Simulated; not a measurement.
# Os2V4N8, r2SCAN: a self-consistent calculation at fixed positions

Program: an electronic-structure code (development build), plane waves with its own PAW datasets. The cell is a known structure type with other elements put in, then strained and with its atoms displaced. It was generated, and needn't be a real material.

## Input

Lengths are in Å, energies in eV and positions fractional. Keys for the starting density, mixing and convergence are left out.

```yaml
crystal:
  lattice:
    - [-0.226606, 4.538662, 4.652309]
    - [4.170693, 0.087968, 4.337735]
    - [4.164638, 4.218033, 0.094023]
  atoms:
    - { symbol: Os, position: [0.983031, 0.024715, 0.996586] }
    - { symbol: Os, position: [0.293954, 0.242712, 0.233097] }
    - { symbol: V, position: [0.611061, 0.634131, 0.634294] }
    - { symbol: V, position: [0.070956, 0.647126, 0.601668] }
    - { symbol: V, position: [0.642422, 0.652573, 0.109121] }
    - { symbol: V, position: [0.639397, 0.126026, 0.617479] }
    - { symbol: "N", position: [0.363194, 0.416931, 0.395623] }
    - { symbol: "N", position: [0.387225, 0.850025, 0.906611] }
    - { symbol: "N", position: [0.394786, 0.375875, 0.839625] }
    - { symbol: "N", position: [0.82908, 0.43291, 0.932558] }
    - { symbol: "N", position: [0.864372, 0.425419, 0.358804] }
    - { symbol: "N", position: [0.895427, 0.825376, 0.870098] }
    - { symbol: "N", position: [0.371426, 0.818054, 0.370341] }
    - { symbol: "N", position: [0.850379, 0.837177, 0.435054] }
kpoints:
  mp_grid: { grid: [4, 4, 4], shift: [0.0, 0.0, 0.5] }
magnetization:
  spin_polarized: false
scf:
  occupations: { method: fermi_dirac }
  lower_state_search: "off"
hamiltonian:
  pseudopotentials: { kind: paw }
  xc: r2scan
basis:
  ecutwfc: 500
```

## Result

- Free energy: -37540.3541 eV per cell, -2681.4539 eV per atom (its zero depends on the PAW datasets)
- Energy extrapolated to zero smearing: -37540.1615 eV per cell
- Valence electrons: 124
- k-points at the start of the run: 32
- Spin: not polarised

Electrons near each atom are the smooth valence density's integral over a sphere (radii in Å: Os 1.40, V 1.40, N 1.02). The spheres may overlap, only waves up to 11 Å⁻¹ are summed, and the values aren't ionic charges.

| Atom | Electrons |
|---|---|
| Os 1 | 14.69 |
| Os 2 | 14.82 |
| V 3 | 12.47 |
| V 4 | 13.28 |
| V 5 | 13.67 |
| V 6 | 12.31 |
| N 7 | 4.86 |
| N 8 | 4.76 |
| N 9 | 4.91 |
| N 10 | 5.11 |
| N 11 | 4.71 |
| N 12 | 4.95 |
| N 13 | 4.87 |
| N 14 | 5.15 |

Long-wave Fourier components of the smooth valence density, as its integral over the cell times exp(-iG·r), in electrons:

| h k l | d, Å | Re | Im |
|---|---|---|---|
| 1 0 0 | 5.355 | -4.61 | 9.46 |
| 1 1 1 | 4.995 | -3.71 | -7.58 |
| 0 1 0 | 4.874 | -5.22 | 9.18 |
| 0 0 1 | 4.859 | -1.60 | 2.56 |
| 1 1 0 | 4.430 | -3.75 | 2.22 |
| 1 0 1 | 4.316 | -4.91 | 2.60 |
| 0 1 1 | 4.273 | -0.35 | -2.39 |
| 2 1 1 | 3.242 | 19.7 | -9.66 |
| 1 0 -1 | 3.150 | 18.1 | -1.11 |
| 1 -1 0 | 3.116 | 19.4 | -4.58 |
| 1 2 1 | 3.006 | 19.7 | -2.37 |
| 1 1 2 | 2.963 | 16.1 | 3.57 |
| 0 1 -1 | 2.960 | 17.7 | -3.84 |
| 2 1 0 | 2.778 | 17.2 | 16.7 |

This state isn't known to be the ground state.
